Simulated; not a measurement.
# C3H4, r2SCAN: a self-consistent calculation at fixed positions

Program: an electronic-structure code (development build), plane waves with its own PAW datasets. The system is an isolated atom, molecule or cluster in a periodic box.

## Input

Lengths are in Å, energies in eV and positions fractional. Keys for the starting density, mixing and convergence are left out.

```yaml
crystal:
  lattice:
    - [10.811694, 0.0, 0.0]
    - [0.0, 12.162268, 0.0]
    - [0.0, 0.0, 11.303504]
  atoms:
    - { symbol: C, position: [0.512397109, 0.544106315, 0.573782671] }
    - { symbol: C, position: [0.529037172, 0.541837275, 0.444013845], spin: 1.0 }
    - { symbol: C, position: [0.527655448, 0.449257632, 0.38457441], spin: 1.0 }
    - { symbol: H, position: [0.57744574, 0.485605459, 0.61542559] }
    - { symbol: H, position: [0.530675354, 0.625466835, 0.609556281] }
    - { symbol: H, position: [0.42255426, 0.520969777, 0.598946614] }
    - { symbol: H, position: [0.519244134, 0.374533165, 0.43244836] }
kpoints:
  mp_grid: { grid: [1, 1, 1], shift: [0.0, 0.0, 0.0] }
magnetization:
  spin_polarized: true
scf:
  occupations: { method: cold, width: 0.0479 }
hamiltonian:
  pseudopotentials: { kind: paw }
  xc: r2scan
basis:
  ecutwfc: 500
```

## Result

- Free energy: -814.4769 eV per cell, -116.3538 eV per atom (its zero depends on the PAW datasets)
- Energy extrapolated to zero smearing: -814.4769 eV per cell
- Valence electrons: 16
- k-points at the start of the run: 1
- Spin: collinear
- Total spin moment of the cell: about 0.0 μB

Electrons near each atom are the smooth valence density's integral over a sphere (radii in Å: C 1.06, H 0.66). The spheres may overlap, only waves up to 11 Å⁻¹ are summed, and the values aren't ionic charges. The spin moments are the program's own, from other spheres that don't overlap.

| Atom | Electrons | Spin moment, μB |
|---|---|---|
| C 1 | 4.70 | -0.01 |
| C 2 | 4.30 | 0.25 |
| C 3 | 4.26 | -0.15 |
| H 4 | 0.86 | 0.01 |
| H 5 | 0.88 | 0.01 |
| H 6 | 0.93 | 0.01 |
| H 7 | 0.86 | 0.00 |

Long-wave Fourier components of the smooth valence density, as its integral over the cell times exp(-iG·r), in electrons:

| h k l | d, Å | Re | Im |
|---|---|---|---|
| 0 1 0 | 12.162 | -14.5 | 0.93 |
| 0 0 1 | 11.303 | -13.0 | -0.90 |
| 1 0 0 | 10.812 | -14.9 | 1.97 |
| 0 1 1 | 8.280 | 10.2 | -0.13 |
| 0 1 -1 | 8.280 | 13.4 | -1.73 |
| 1 1 0 | 8.081 | 13.5 | -2.64 |
| 1 -1 0 | 8.081 | 13.5 | -0.89 |
| 1 0 1 | 7.813 | 12.6 | -0.70 |
| 1 0 -1 | 7.813 | 11.7 | -2.47 |
| 1 1 1 | 6.574 | -9.86 | 1.34 |
| 1 1 -1 | 6.574 | -12.1 | 3.24 |
| 1 -1 1 | 6.574 | -13.0 | -0.09 |
| 1 -1 -1 | 6.574 | -9.11 | 1.17 |
| 0 2 0 | 6.081 | 10.6 | -1.62 |

This state isn't known to be the ground state.
